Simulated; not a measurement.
# Zr2Ru2, r2SCAN: a self-consistent calculation at fixed positions

Program: an electronic-structure code (development build), plane waves with its own PAW datasets. The cell is a known structure type with other elements put in, then strained and with its atoms displaced. It was generated, and needn't be a real material.

## Input

Lengths are in Å, energies in eV and positions fractional. Keys for the starting density, mixing and convergence are left out.

```yaml
crystal:
  lattice:
    - [-0.03842, 3.134833, 3.074441]
    - [3.09113, -0.111316, 3.147337]
    - [3.020441, 3.137041, -0.040627]
  atoms:
    - { symbol: Zr, position: [0.493139, 0.51389, 0.49821] }
    - { symbol: Zr, position: [0.000943, 0.002548, 0.99649] }
    - { symbol: Ru, position: [0.247278, 0.25143, 0.242575] }
    - { symbol: Ru, position: [0.7635, 0.744171, 0.752625] }
kpoints:
  mp_grid: { grid: [5, 5, 5], shift: [0.5, 0.5, 0.5] }
magnetization:
  spin_polarized: false
scf:
  occupations: { method: cold, width: 0.0119 }
  lower_state_search: "off"
hamiltonian:
  pseudopotentials: { kind: paw }
  xc: r2scan
basis:
  ecutwfc: 500
```

## Result

- Free energy: -20173.5516 eV per cell, -5043.3879 eV per atom (its zero depends on the PAW datasets)
- Energy extrapolated to zero smearing: -20173.5516 eV per cell
- Valence electrons: 56
- k-points at the start of the run: 63
- Spin: not polarised

Electrons near each atom are the smooth valence density's integral over a sphere (radii in Å: Zr 1.40, Ru 1.40). The spheres may overlap, only waves up to 11 Å⁻¹ are summed, and the values aren't ionic charges.

| Atom | Electrons |
|---|---|
| Zr 1 | 10.48 |
| Zr 2 | 10.48 |
| Ru 3 | 15.55 |
| Ru 4 | 15.56 |

Long-wave Fourier components of the smooth valence density, as the integral over the cell of the density times exp(-iG·r), in electrons:

| h k l | d, Å | Re | Im |
|---|---|---|---|
| 0 1 0 | 3.713 | -0.50 | 0.52 |
| 0 0 1 | 3.603 | 0.71 | 0.09 |
| 1 0 0 | 3.602 | 1.16 | -0.40 |
| 1 1 1 | 3.544 | -1.33 | 0.24 |
| 1 0 1 | 3.189 | -7.70 | 0.84 |
| 1 1 0 | 3.130 | -7.69 | -0.01 |
| 0 1 1 | 3.074 | -7.63 | -1.01 |
| 0 1 -1 | 2.274 | 22.0 | -0.56 |
| 1 -1 0 | 2.252 | 21.6 | -0.12 |
| 1 2 1 | 2.203 | 20.9 | -0.39 |
| 2 1 1 | 2.195 | 20.7 | -0.50 |
| 1 0 -1 | 2.183 | 20.6 | -0.64 |
| 1 1 2 | 2.176 | 20.4 | 0.13 |
| 1 -1 1 | 1.953 | 1.20 | -0.35 |

This state isn't known to be the ground state.
